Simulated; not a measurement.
# Cl6K2Ti, a composed functional: a self-consistent calculation at fixed positions

Program: an electronic-structure code (development build), plane waves with its own PAW datasets. The cell matches entry 1534275 of the Crystallography Open Database, at 1.000 times its volume per atom.

## Input

Lengths are in Å, energies in eV and positions fractional. Keys for the starting density, mixing and convergence are left out.

```yaml
crystal:
  lattice:
    - [0.0, 4.896844, 4.896844]
    - [4.896844, 0.0, 4.896844]
    - [4.896844, 4.896844, 0.0]
  atoms:
    - { symbol: Cl, position: [0.76, 0.24, 0.24] }
    - { symbol: Cl, position: [0.24, 0.76, 0.24] }
    - { symbol: Cl, position: [0.24, 0.76, 0.76] }
    - { symbol: Cl, position: [0.76, 0.24, 0.76] }
    - { symbol: Cl, position: [0.24, 0.24, 0.76] }
    - { symbol: Cl, position: [0.76, 0.76, 0.24] }
    - { symbol: K, position: [0.25, 0.25, 0.25] }
    - { symbol: K, position: [0.75, 0.75, 0.75] }
    - { symbol: Ti, position: [0.0, 0.0, 0.0] }
kpoints:
  mp_grid: { grid: [3, 3, 3], shift: [0.0, 0.0, 0.0] }
magnetization:
  spin_polarized: false
scf:
  occupations: { method: fermi_dirac }
  lower_state_search: "off"
hamiltonian:
  pseudopotentials: { kind: paw }
  xc:
    exchange: { pbe: { weight: 1.0, kappa: 0.592, mu: 0.2329 } }
    correlation: lda
basis:
  ecutwfc: 420
```

## Result

- Free energy: -12244.4319 eV per cell, -1360.4924 eV per atom (its zero depends on the PAW datasets)
- Energy extrapolated to zero smearing: -12244.4318 eV per cell
- Valence electrons: 72
- k-points at the start of the run: 4
- Spin: not polarised

Electrons near each atom are the smooth valence density's integral over a sphere (radii in Å: Cl 1.28, K 1.40, Ti 1.40). The spheres may overlap, only waves up to 11 Å⁻¹ are summed, and the values aren't ionic charges.

| Atom | Electrons |
|---|---|
| Cl 1 | 6.25 |
| Cl 2 | 6.25 |
| Cl 3 | 6.25 |
| Cl 4 | 6.25 |
| Cl 5 | 6.25 |
| Cl 6 | 6.25 |
| K 7 | 7.79 |
| K 8 | 7.79 |
| Ti 9 | 11.05 |

Long-wave Fourier components of the smooth valence density, as its integral over the cell times exp(-iG·r), in electrons:

| h k l | d, Å | Re | Im |
|---|---|---|---|
| 0 1 0 | 5.654 | 12.1 | 0.00 |
| 1 0 0 | 5.654 | 12.1 | 0.00 |
| 1 1 1 | 5.654 | 12.1 | 0.00 |
| 0 0 1 | 5.654 | 12.1 | 0.00 |
| 0 1 1 | 4.897 | 6.75 | 0.00 |
| 1 0 1 | 4.897 | 6.75 | 0.00 |
| 1 1 0 | 4.897 | 6.75 | 0.00 |
| 1 -1 0 | 3.463 | 10.8 | 0.00 |
| 1 2 1 | 3.463 | 10.8 | 0.00 |
| 2 1 1 | 3.463 | 10.8 | 0.00 |
| 0 1 -1 | 3.463 | 10.8 | 0.00 |
| 1 0 -1 | 3.463 | 10.8 | 0.00 |
| 1 1 2 | 3.463 | 10.8 | 0.00 |
| 0 2 1 | 2.953 | 6.61 | 0.00 |

This state isn't known to be the ground state.
